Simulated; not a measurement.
# Nd2Ga2, PBE: a self-consistent calculation at fixed positions

Program: an electronic-structure code (development build), plane waves with its own PAW datasets. The cell matches entry 2300736 of the Crystallography Open Database, at 1.038 times its volume per atom.

## Input

Lengths are in Å, energies in eV and positions fractional. Keys for the starting density, mixing and convergence are left out.

```yaml
crystal:
  lattice:
    - [2.24454377, 5.6942722, 0.0]
    - [2.24454377, -5.6942722, 0.0]
    - [0.0, 0.0, -4.22639961]
  atoms:
    - { symbol: Nd, position: [0.35806, 0.64194, 0.75], spin: 3.0 }
    - { symbol: Nd, position: [0.64194, 0.35806, 0.25], spin: -3.0 }
    - { symbol: Ga, position: [0.07009, 0.92991, 0.75] }
    - { symbol: Ga, position: [0.92991, 0.07009, 0.25] }
kpoints:
  mp_grid: { grid: [4, 4, 4], shift: [0.5, 0.5, 0.0] }
magnetization:
  spin_polarized: true
scf:
  occupations: { method: gaussian, width: 0.0233 }
hamiltonian:
  pseudopotentials: { kind: paw }
  xc: pbe
basis:
  ecutwfc: 420
```

## Result

- Free energy: -22229.9689 eV per cell, -5557.4922 eV per atom (its zero depends on the PAW datasets)
- Energy extrapolated to zero smearing: -22229.9685 eV per cell
- Valence electrons: 54
- k-points at the start of the run: 32 (the crystal's symmetry wasn't imposed)
- Spin: collinear
- Total spin moment of the cell: about 0.0 μB

Electrons near each atom are the smooth valence density's integral over a sphere (radii in Å: Nd 1.40, Ga 1.40). The spheres may overlap, only waves up to 11 Å⁻¹ are summed, and the values aren't ionic charges. The spin moments are the program's own, from other spheres that don't overlap.

| Atom | Electrons | Spin moment, μB |
|---|---|---|
| Nd 1 | 11.54 | 3.35 |
| Nd 2 | 11.54 | -3.35 |
| Ga 3 | 12.08 | -0.01 |
| Ga 4 | 12.08 | 0.01 |

Long-wave Fourier components of the smooth valence density, as its integral over the cell times exp(-iG·r), in electrons:

| h k l | d, Å | Re | Im |
|---|---|---|---|
| 1 -1 0 | 5.694 | 10.2 | 0.00 |
| 0 1 0 | 4.176 | 7.74 | 0.00 |
| 1 0 0 | 4.176 | 7.74 | 0.00 |
| 1 -1 1 | 3.394 | 0.36 | 0.00 |
| 1 -1 -1 | 3.394 | -0.37 | 0.00 |
| 0 1 1 | 2.971 | -17.9 | 0.00 |
| 0 1 -1 | 2.971 | 17.8 | 0.00 |
| 1 0 1 | 2.971 | 17.9 | 0.00 |
| 1 0 -1 | 2.971 | -17.8 | 0.00 |
| 1 -2 0 | 2.899 | 15.6 | 0.00 |
| 2 -1 0 | 2.899 | 15.6 | 0.00 |
| 2 -2 0 | 2.847 | -14.8 | 0.00 |
| 1 -2 1 | 2.390 | 19.4 | 0.00 |
| 1 -2 -1 | 2.390 | -19.4 | 0.00 |

This state isn't known to be the ground state. An open f shell has many self-consistent states, and a run often ends in a higher one.
